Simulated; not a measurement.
# FeHgN3O6, r2SCAN: a self-consistent calculation at fixed positions

Program: an electronic-structure code (development build), plane waves with its own PAW datasets. The cell is a known structure type with other elements put in, at an estimated volume. It was generated, and needn't be a real material.

## Input

Lengths are in Å, energies in eV and positions fractional. Keys for the starting density, mixing and convergence are left out.

```yaml
crystal:
  lattice:
    - [5.037408, 0.0, 0.0]
    - [0.0, 5.037408, 0.0]
    - [0.0, 0.0, 5.037408]
  atoms:
    - { symbol: Fe, position: [0.0, 0.0, 0.0] }
    - { symbol: Hg, position: [0.5, 0.5, 0.5] }
    - { symbol: "N", position: [0.0, 0.5, 0.5] }
    - { symbol: "N", position: [0.5, 0.0, 0.5] }
    - { symbol: "N", position: [0.5, 0.5, 0.0] }
    - { symbol: O, position: [0.0, 0.24, 0.5] }
    - { symbol: O, position: [0.0, 0.76, 0.5] }
    - { symbol: O, position: [0.5, 0.0, 0.24] }
    - { symbol: O, position: [0.5, 0.0, 0.76] }
    - { symbol: O, position: [0.24, 0.5, 0.0] }
    - { symbol: O, position: [0.76, 0.5, 0.0] }
kpoints:
  mp_grid: { grid: [4, 4, 4], shift: [0.0, 0.0, 0.0] }
magnetization:
  spin_polarized: false
scf:
  occupations: { method: fermi_dirac, width: 0.0147 }
  lower_state_search: "off"
hamiltonian:
  pseudopotentials: { kind: paw }
  xc: r2scan
basis:
  ecutwfc: 500
```

## Result

- Free energy: -22848.5436 eV per cell, -2077.1403 eV per atom (its zero depends on the PAW datasets)
- Energy extrapolated to zero smearing: -22848.5411 eV per cell
- Valence electrons: 87
- k-points at the start of the run: 11
- Spin: not polarised

Electrons near each atom are the smooth valence density's integral over a sphere (radii in Å: Fe 1.40, Hg 1.40, N 1.02, O 0.95). The spheres may overlap, only waves up to 11 Å⁻¹ are summed, and the values aren't ionic charges.

| Atom | Electrons |
|---|---|
| Fe 1 | 14.69 |
| Hg 2 | 18.65 |
| N 3 | 5.58 |
| N 4 | 5.58 |
| N 5 | 5.58 |
| O 6 | 5.74 |
| O 7 | 5.74 |
| O 8 | 5.74 |
| O 9 | 5.74 |
| O 10 | 5.74 |
| O 11 | 5.74 |

Long-wave Fourier components of the smooth valence density, as its integral over the cell times exp(-iG·r), in electrons:

| h k l | d, Å | Re | Im |
|---|---|---|---|
| 0 0 1 | 5.037 | -6.27 | 0.00 |
| 0 1 0 | 5.037 | -6.27 | 0.00 |
| 1 0 0 | 5.037 | -6.27 | 0.00 |
| 0 1 1 | 3.562 | 13.5 | 0.00 |
| 0 1 -1 | 3.562 | 13.5 | 0.00 |
| 1 0 1 | 3.562 | 13.5 | 0.00 |
| 1 0 -1 | 3.562 | 13.5 | 0.00 |
| 1 1 0 | 3.562 | 13.5 | 0.00 |
| 1 -1 0 | 3.562 | 13.5 | 0.00 |
| 1 1 1 | 2.908 | 6.35 | 0.00 |
| 1 1 -1 | 2.908 | 6.35 | 0.00 |
| 1 -1 1 | 2.908 | 6.35 | 0.00 |
| 1 -1 -1 | 2.908 | 6.35 | 0.00 |
| 0 0 2 | 2.519 | 36.1 | 0.00 |

This state isn't known to be the ground state.
